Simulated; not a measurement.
# O4Cu2Sr2, a composed functional: a self-consistent calculation at fixed positions

Program: an electronic-structure code (development build), plane waves with its own PAW datasets. The cell matches entry 1525982 of the Crystallography Open Database, at 1.010 times its volume per atom.

## Input

Lengths are in Å, energies in eV and positions fractional. Keys for the starting density, mixing and convergence are left out.

```yaml
crystal:
  lattice:
    - [1.79179981, 8.18599694, 0.0]
    - [1.79179981, -8.18599694, 0.0]
    - [0.0, 0.0, -3.89661279]
  atoms:
    - { symbol: O, position: [0.942, 0.058, 0.75] }
    - { symbol: O, position: [0.058, 0.942, 0.25] }
    - { symbol: O, position: [0.181, 0.819, 0.75] }
    - { symbol: O, position: [0.819, 0.181, 0.25] }
    - { symbol: Cu, position: [0.062, 0.938, 0.75] }
    - { symbol: Cu, position: [0.938, 0.062, 0.25] }
    - { symbol: Sr, position: [0.32, 0.68, 0.75] }
    - { symbol: Sr, position: [0.68, 0.32, 0.25] }
kpoints:
  mp_grid: { grid: [5, 5, 5], shift: [0.0, 0.0, 0.0] }
magnetization:
  spin_polarized: false
scf:
  occupations: { method: gaussian, width: 0.0125 }
  lower_state_search: "off"
hamiltonian:
  pseudopotentials: { kind: paw }
  xc: { exchange: r2scan, correlation: pbe }
basis:
  ecutwfc: 500
```

## Result

- Free energy: -22649.5217 eV per cell, -2831.1902 eV per atom (its zero depends on the PAW datasets)
- Energy extrapolated to zero smearing: -22649.5215 eV per cell
- Valence electrons: 82
- k-points at the start of the run: 27
- Spin: not polarised

Electrons near each atom are the smooth valence density's integral over a sphere (radii in Å: O 0.95, Cu 1.40, Sr 1.40). The spheres may overlap, only waves up to 11 Å⁻¹ are summed, and the values aren't ionic charges.

| Atom | Electrons |
|---|---|
| O 1 | 5.69 |
| O 2 | 5.69 |
| O 3 | 5.72 |
| O 4 | 5.72 |
| Cu 5 | 19.05 |
| Cu 6 | 19.05 |
| Sr 7 | 8.15 |
| Sr 8 | 8.15 |

Long-wave Fourier components of the smooth valence density, as its integral over the cell times exp(-iG·r), in electrons:

| h k l | d, Å | Re | Im |
|---|---|---|---|
| 1 -1 0 | 8.186 | 15.9 | 0.00 |
| 2 -2 0 | 4.093 | -2.50 | 0.00 |
| 1 -1 1 | 3.518 | 14.1 | 0.00 |
| 1 -1 -1 | 3.518 | -14.1 | 0.00 |
| 0 1 0 | 3.501 | 37.1 | 0.00 |
| 1 0 0 | 3.501 | 37.1 | 0.00 |
| 1 -2 0 | 2.995 | 15.6 | 0.00 |
| 2 -1 0 | 2.995 | 15.6 | 0.00 |
| 2 -2 1 | 2.822 | 19.3 | 0.00 |
| 2 -2 -1 | 2.822 | -19.3 | 0.00 |
| 3 -3 0 | 2.729 | -9.51 | 0.00 |
| 0 1 1 | 2.604 | -21.9 | 0.00 |
| 0 1 -1 | 2.604 | 21.9 | 0.00 |
| 1 0 1 | 2.604 | 21.9 | 0.00 |

This state isn't known to be the ground state.
